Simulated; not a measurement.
# Zn4Te4, r2SCAN: a self-consistent calculation at fixed positions

Program: an electronic-structure code (development build), plane waves with its own PAW datasets. The cell is strained, with displaced atoms. It was generated, and needn't be a real material.

## Input

Lengths are in Å, energies in eV and positions fractional. Keys for the starting density, mixing and convergence are left out.

```yaml
crystal:
  lattice:
    - [6.38318, 3.692197, -0.042102]
    - [-2.106409, 3.655273, 0.007769]
    - [4.203975, 0.00958, 6.887708]
  atoms:
    - { symbol: Zn, position: [0.163774, 0.497625, 0.003742] }
    - { symbol: Zn, position: [0.665201, 0.004176, 0.958257] }
    - { symbol: Zn, position: [0.043285, 0.231578, 0.493085] }
    - { symbol: Zn, position: [0.602012, 0.753634, 0.50644] }
    - { symbol: Te, position: [0.517468, 0.217576, 0.378118] }
    - { symbol: Te, position: [0.980908, 0.658522, 0.375066] }
    - { symbol: Te, position: [0.409164, 0.958422, 0.876711] }
    - { symbol: Te, position: [0.8763, 0.492246, 0.887936] }
kpoints:
  mp_grid: { grid: [3, 5, 3], shift: [0.0, 0.5, 0.0] }
magnetization:
  spin_polarized: false
scf:
  occupations: { method: fermi_dirac, width: 0.1117 }
  lower_state_search: "off"
hamiltonian:
  pseudopotentials: { kind: paw }
  xc: r2scan
basis:
  ecutwfc: 500
```

## Result

- Free energy: -41284.5745 eV per cell, -5160.5718 eV per atom (its zero depends on the PAW datasets)
- Energy extrapolated to zero smearing: -41284.5745 eV per cell
- Valence electrons: 112
- k-points at the start of the run: 23
- Spin: not polarised

Electrons near each atom are the smooth valence density's integral over a sphere (radii in Å: Zn 1.40, Te 1.40). The spheres may overlap, only waves up to 11 Å⁻¹ are summed, and the values aren't ionic charges.

| Atom | Electrons |
|---|---|
| Zn 1 | 11.26 |
| Zn 2 | 11.60 |
| Zn 3 | 11.33 |
| Zn 4 | 11.53 |
| Te 5 | 14.25 |
| Te 6 | 14.42 |
| Te 7 | 14.42 |
| Te 8 | 14.29 |

Long-wave Fourier components of the smooth valence density, as the integral over the cell of the density times exp(-iG·r), in electrons:

| h k l | d, Å | Re | Im |
|---|---|---|---|
| 0 0 1 | 6.912 | 0.26 | 1.76 |
| 1 0 0 | 6.537 | -0.10 | 9.13 |
| 1 0 1 | 6.475 | -3.86 | -8.28 |
| 0 1 0 | 4.039 | -3.03 | 0.45 |
| 0 1 -1 | 4.031 | 3.80 | -3.26 |
| 1 0 -1 | 3.928 | -0.12 | 0.12 |
| 1 0 2 | 3.888 | -5.30 | 0.42 |
| 2 0 1 | 3.687 | -43.1 | 0.13 |
| 1 1 0 | 3.664 | -39.4 | 2.76 |
| 1 -1 1 | 3.659 | -35.1 | -1.91 |
| 0 0 2 | 3.456 | 37.2 | 46.2 |
| 2 0 0 | 3.269 | 25.7 | -8.93 |
| 1 -1 0 | 3.246 | -25.3 | 1.93 |
| 1 1 -1 | 3.241 | -27.2 | 11.9 |

This state isn't known to be the ground state.
